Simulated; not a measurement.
# Er2Cl6, a composed functional: a self-consistent calculation at fixed positions

Program: an electronic-structure code (development build), plane waves with its own PAW datasets. The cell matches entry 6000034 of the Crystallography Open Database, at 0.980 times its volume per atom.

## Input

Lengths are in Å, energies in eV and positions fractional. Keys for the starting density, mixing and convergence are left out.

```yaml
crystal:
  lattice:
    - [3.378993, 5.833083, 0.0]
    - [3.378993, -5.833083, 0.0]
    - [2.23386, 0.0, -5.864946]
  atoms:
    - { symbol: Er, position: [0.1662, 0.8338, 0.0] }
    - { symbol: Er, position: [0.8338, 0.1662, 0.0] }
    - { symbol: Cl, position: [0.2199, 0.2199, 0.7525] }
    - { symbol: Cl, position: [0.7801, 0.7801, 0.2475] }
    - { symbol: Cl, position: [0.4187, 0.0635, 0.2463] }
    - { symbol: Cl, position: [0.9365, 0.5813, 0.7537] }
    - { symbol: Cl, position: [0.5813, 0.9365, 0.7537] }
    - { symbol: Cl, position: [0.0635, 0.4187, 0.2463] }
kpoints:
  mp_grid: { grid: [3, 3, 3], shift: [0.5, 0.5, 0.5] }
magnetization:
  spin_polarized: false
scf:
  occupations: { method: cold, width: 0.0844 }
  lower_state_search: standard
hamiltonian:
  pseudopotentials: { kind: paw }
  xc: { exchange: r2scan, correlation: pbe }
basis:
  ecutwfc: 500
```

## Result

- Free energy: -30709.6975 eV per cell, -3838.7122 eV per atom (its zero depends on the PAW datasets)
- Energy extrapolated to zero smearing: -30709.6812 eV per cell
- Valence electrons: 86
- k-points at the start of the run: 10
- Spin: not polarised

Electrons near each atom are the smooth valence density's integral over a sphere (radii in Å: Er 1.40, Cl 1.28). The spheres may overlap, only waves up to 11 Å⁻¹ are summed, and the values aren't ionic charges.

| Atom | Electrons |
|---|---|
| Er 1 | 19.87 |
| Er 2 | 19.87 |
| Cl 3 | 6.29 |
| Cl 4 | 6.29 |
| Cl 5 | 6.28 |
| Cl 6 | 6.28 |
| Cl 7 | 6.28 |
| Cl 8 | 6.28 |

Long-wave Fourier components of the smooth valence density, as its integral over the cell times exp(-iG·r), in electrons:

| h k l | d, Å | Re | Im |
|---|---|---|---|
| 0 0 1 | 5.865 | 38.8 | 0.00 |
| 1 -1 0 | 5.833 | -21.4 | 0.00 |
| 0 1 0 | 5.554 | 21.5 | 0.00 |
| 1 0 0 | 5.554 | 21.5 | 0.00 |
| 0 1 1 | 4.864 | 19.3 | 0.00 |
| 1 0 1 | 4.864 | 19.3 | 0.00 |
| 1 -1 1 | 4.136 | -16.9 | 0.00 |
| 1 -1 -1 | 4.136 | -16.9 | 0.00 |
| 0 1 -1 | 3.520 | 15.0 | 0.00 |
| 1 0 -1 | 3.520 | 15.0 | 0.00 |
| 1 1 1 | 3.316 | 31.2 | 0.00 |
| 1 -2 0 | 3.311 | -29.8 | 0.00 |
| 2 -1 0 | 3.311 | -29.8 | 0.00 |
| 1 1 0 | 3.158 | 7.76 | 0.00 |

This state isn't known to be the ground state.
